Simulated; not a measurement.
# SeO2Yb2, a composed functional: a self-consistent calculation at fixed positions

Program: an electronic-structure code (development build), plane waves with its own PAW datasets. The cell matches entry 2310838 of the Crystallography Open Database, at 1.041 times its volume per atom.

## Input

Lengths are in Å, energies in eV and positions fractional. Keys for the starting density, mixing and convergence are left out.

```yaml
crystal:
  lattice:
    - [1.905908, 3.301128, 0.0]
    - [-1.905908, 3.301128, 0.0]
    - [0.0, 0.0, 6.787486]
  atoms:
    - { symbol: Se, position: [0.0, 0.0, 0.0] }
    - { symbol: O, position: [0.3333, 0.3334, 0.62] }
    - { symbol: O, position: [0.6667, 0.6666, 0.38] }
    - { symbol: Yb, position: [0.3333, 0.3334, 0.29] }
    - { symbol: Yb, position: [0.6667, 0.6666, 0.71] }
kpoints:
  mp_grid: { grid: [3, 3, 2], shift: [0, 0, 0] }
magnetization:
  spin_polarized: false
scf:
  occupations: { method: gaussian, width: 0.0116 }
hamiltonian:
  pseudopotentials: { kind: paw }
  xc: { preset: r2scan0, exx: 0.119 }
basis:
  ecutwfc: 500
```

## Result

The hybrid ran on the mesh above. Its free energy and density were then corrected to a 5×5×3 mesh, by adding the change that an r2SCAN run showed between the two meshes.

- Free energy: -34228.8809 eV per cell, -6845.7762 eV per atom (its zero depends on the PAW datasets)
- Valence electrons: 76
- k-points at the start of the run: 8
- Spin: not polarised

Electrons near each atom are the smooth valence density's integral over a sphere (radii in Å: Se 1.40, O 0.95, Yb 1.40). The spheres may overlap, only waves up to 11 Å⁻¹ are summed, and the values aren't ionic charges.

| Atom | Electrons |
|---|---|
| Se 1 | 15.12 |
| O 2 | 5.74 |
| O 3 | 5.74 |
| Yb 4 | 22.07 |
| Yb 5 | 22.07 |

Long-wave Fourier components of the smooth valence density, as the integral over the cell of the density times exp(-iG·r), in electrons:

| h k l | d, Å | Re | Im |
|---|---|---|---|
| 0 0 1 | 6.787 | -4.54 | 0.00 |
| 0 0 2 | 3.394 | -18.3 | 0.00 |
| 0 1 0 | 3.301 | -10.6 | 0.00 |
| 1 0 0 | 3.301 | -10.6 | 0.00 |
| 1 1 0 | 3.301 | -10.6 | 0.00 |
| 0 1 1 | 2.969 | -3.62 | 0.00 |
| 0 1 -1 | 2.969 | 40.1 | 0.00 |
| 1 0 1 | 2.969 | -3.63 | 0.00 |
| 1 0 -1 | 2.969 | 40.1 | 0.00 |
| 1 1 1 | 2.969 | 40.1 | 0.00 |
| 1 1 -1 | 2.969 | -3.63 | 0.00 |
| 0 1 2 | 2.366 | 26.1 | 0.00 |
| 0 1 -2 | 2.366 | 16.0 | 0.00 |
| 1 0 2 | 2.366 | 26.1 | 0.00 |

This state isn't known to be the ground state.
